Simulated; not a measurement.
# Br3Na3Pb3, r2SCAN: a self-consistent calculation at fixed positions

Program: an electronic-structure code (development build), plane waves with its own PAW datasets. The cell is a known structure type with other elements put in, at an estimated volume. It was generated, and needn't be a real material.

## Input

Lengths are in Å, energies in eV and positions fractional. Keys for the starting density, mixing and convergence are left out.

```yaml
crystal:
  lattice:
    - [2.699899, 4.676359, 0.0]
    - [-2.699899, 4.676359, 0.0]
    - [0.0, 0.0, 11.990889]
  atoms:
    - { symbol: Br, position: [0.0, 0.0, 0.3334] }
    - { symbol: Br, position: [0.0, 0.0, 0.6666] }
    - { symbol: Br, position: [0.0, 0.0, 0.0] }
    - { symbol: Na, position: [0.3333, 0.3334, 0.196] }
    - { symbol: Na, position: [0.3334, 0.3333, 0.804] }
    - { symbol: Na, position: [0.6667, 0.6666, 0.5] }
    - { symbol: Pb, position: [0.6667, 0.6666, 0.1544] }
    - { symbol: Pb, position: [0.6666, 0.6667, 0.8456] }
    - { symbol: Pb, position: [0.3333, 0.3334, 0.5] }
kpoints:
  mp_grid: { grid: [4, 4, 2], shift: [0.0, 0.0, 0.5] }
magnetization:
  spin_polarized: false
scf:
  occupations: { method: fermi_dirac }
  lower_state_search: "off"
hamiltonian:
  pseudopotentials: { kind: paw }
  xc: r2scan
basis:
  ecutwfc: 500
```

## Result

- Free energy: -48608.6704 eV per cell, -5400.9634 eV per atom (its zero depends on the PAW datasets)
- Energy extrapolated to zero smearing: -48608.5448 eV per cell
- Valence electrons: 90
- k-points at the start of the run: 16
- Spin: not polarised

Electrons near each atom are the smooth valence density's integral over a sphere (radii in Å: Br 1.40, Na 1.40, Pb 1.40). The spheres may overlap, only waves up to 11 Å⁻¹ are summed, and the values aren't ionic charges.

| Atom | Electrons |
|---|---|
| Br 1 | 5.99 |
| Br 2 | 5.99 |
| Br 3 | 5.96 |
| Na 4 | 8.21 |
| Na 5 | 8.21 |
| Na 6 | 8.22 |
| Pb 7 | 11.87 |
| Pb 8 | 11.87 |
| Pb 9 | 11.88 |

Long-wave Fourier components of the smooth valence density, as its integral over the cell times exp(-iG·r), in electrons:

| h k l | d, Å | Re | Im |
|---|---|---|---|
| 0 0 1 | 11.991 | -1.17 | 0.00 |
| 0 0 2 | 5.995 | -1.21 | 0.00 |
| 0 1 0 | 4.676 | -12.1 | 2.48 |
| 1 0 0 | 4.676 | -12.1 | 2.48 |
| 1 1 0 | 4.676 | -12.1 | -2.48 |
| 0 1 1 | 4.357 | 0.58 | 7.73 |
| 0 1 -1 | 4.357 | 0.58 | 7.71 |
| 1 0 1 | 4.357 | 0.57 | 7.71 |
| 1 0 -1 | 4.357 | 0.57 | 7.73 |
| 1 1 1 | 4.357 | 0.58 | -7.72 |
| 1 1 -1 | 4.357 | 0.58 | -7.72 |
| 0 0 3 | 3.997 | -34.6 | 0.00 |
| 0 1 2 | 3.687 | 0.73 | 2.45 |
| 0 1 -2 | 3.687 | 0.73 | 2.43 |

This state isn't known to be the ground state.
